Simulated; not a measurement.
# O4Ru2V2, PBE +U: a self-consistent calculation at fixed positions

Program: an electronic-structure code (development build), plane waves with its own PAW datasets. The cell is a known structure type with other elements put in, at an estimated volume. It was generated, and needn't be a real material.

## Input

Lengths are in Å, energies in eV and positions fractional. Keys for the starting density, mixing and convergence are left out.

```yaml
crystal:
  lattice:
    - [3.92274183, -0.0319583, 3.02436593]
    - [1.30770697, 4.99431416, 0.0]
    - [1.30945964, 0.0319583, -3.02436593]
  atoms:
    - { symbol: O, position: [0.1725, 0.23, 0.2525], spin: 0.0 }
    - { symbol: O, position: [0.6725, 0.23, 0.7525], spin: 0.0 }
    - { symbol: O, position: [0.3275, 0.77, 0.2475], spin: 0.0 }
    - { symbol: O, position: [0.8275, 0.77, 0.7475], spin: 0.0 }
    - { symbol: Ru, position: [0.25, 0.5, 0.75], spin: 2.0 }
    - { symbol: Ru, position: [0.75, 0.5, 0.25], spin: 2.0 }
    - { symbol: V, position: [0.0, 0.0, 0.0], spin: 2.0 }
    - { symbol: V, position: [0.5, 0.0, 0.5], spin: -2.0 }
kpoints:
  mp_grid: { grid: [4, 4, 6], shift: [0.5, 0.5, 0.5] }
magnetization:
  spin_polarized: true
scf:
  occupations: { method: cold, width: 0.1975 }
hamiltonian:
  pseudopotentials: { kind: paw }
  xc: pbe
  hubbard:
    projectors: all-electron-ortho-atomic
    sites: [{ species: V, l: d, u_eff: 6.6 }]
basis:
  ecutwfc: 420
```

## Result

- Free energy: -19833.5250 eV per cell, -2479.1906 eV per atom (its zero depends on the PAW datasets)
- Energy extrapolated to zero smearing: -19833.5287 eV per cell
- Valence electrons: 82
- k-points at the start of the run: 48
- Spin: collinear
- Total spin moment of the cell: about 2.1 μB

Electrons near each atom are the smooth valence density's integral over a sphere (radii in Å: O 0.95, Ru 1.40, V 1.40). The spheres may overlap, only waves up to 11 Å⁻¹ are summed, and the values aren't ionic charges. The spin moments are the program's own, from other spheres that don't overlap.

| Atom | Electrons | Spin moment, μB |
|---|---|---|
| O 1 | 5.94 | 0.05 |
| O 2 | 5.94 | 0.04 |
| O 3 | 5.94 | 0.04 |
| O 4 | 5.94 | 0.05 |
| Ru 5 | 15.15 | 0.81 |
| Ru 6 | 15.15 | 0.81 |
| V 7 | 14.64 | 1.62 |
| V 8 | 14.66 | -1.63 |

Long-wave Fourier components of the smooth valence density, as its integral over the cell times exp(-iG·r), in electrons:

| h k l | d, Å | Re | Im |
|---|---|---|---|
| 0 1 0 | 4.994 | -1.88 | 0.00 |
| 1 0 -1 | 3.024 | 12.9 | 0.00 |
| 1 -1 -1 | 2.599 | 26.0 | 0.00 |
| 1 1 -1 | 2.575 | 40.8 | 0.00 |
| 0 2 0 | 2.497 | 15.6 | 0.00 |
| 0 1 -1 | 2.485 | -0.03 | 0.00 |
| 1 2 0 | 2.449 | -0.03 | 0.00 |
| 1 1 1 | 2.337 | -9.10 | 0.00 |
| 2 0 0 | 2.337 | -9.09 | 0.00 |
| 1 0 1 | 2.333 | 15.3 | 0.00 |
| 2 1 0 | 2.332 | 15.3 | 0.00 |
| 1 2 1 | 1.952 | 31.3 | 0.00 |
| 2 -1 0 | 1.951 | 31.3 | 0.00 |
| 1 -1 1 | 1.944 | 4.15 | 0.00 |

This state isn't known to be the ground state.
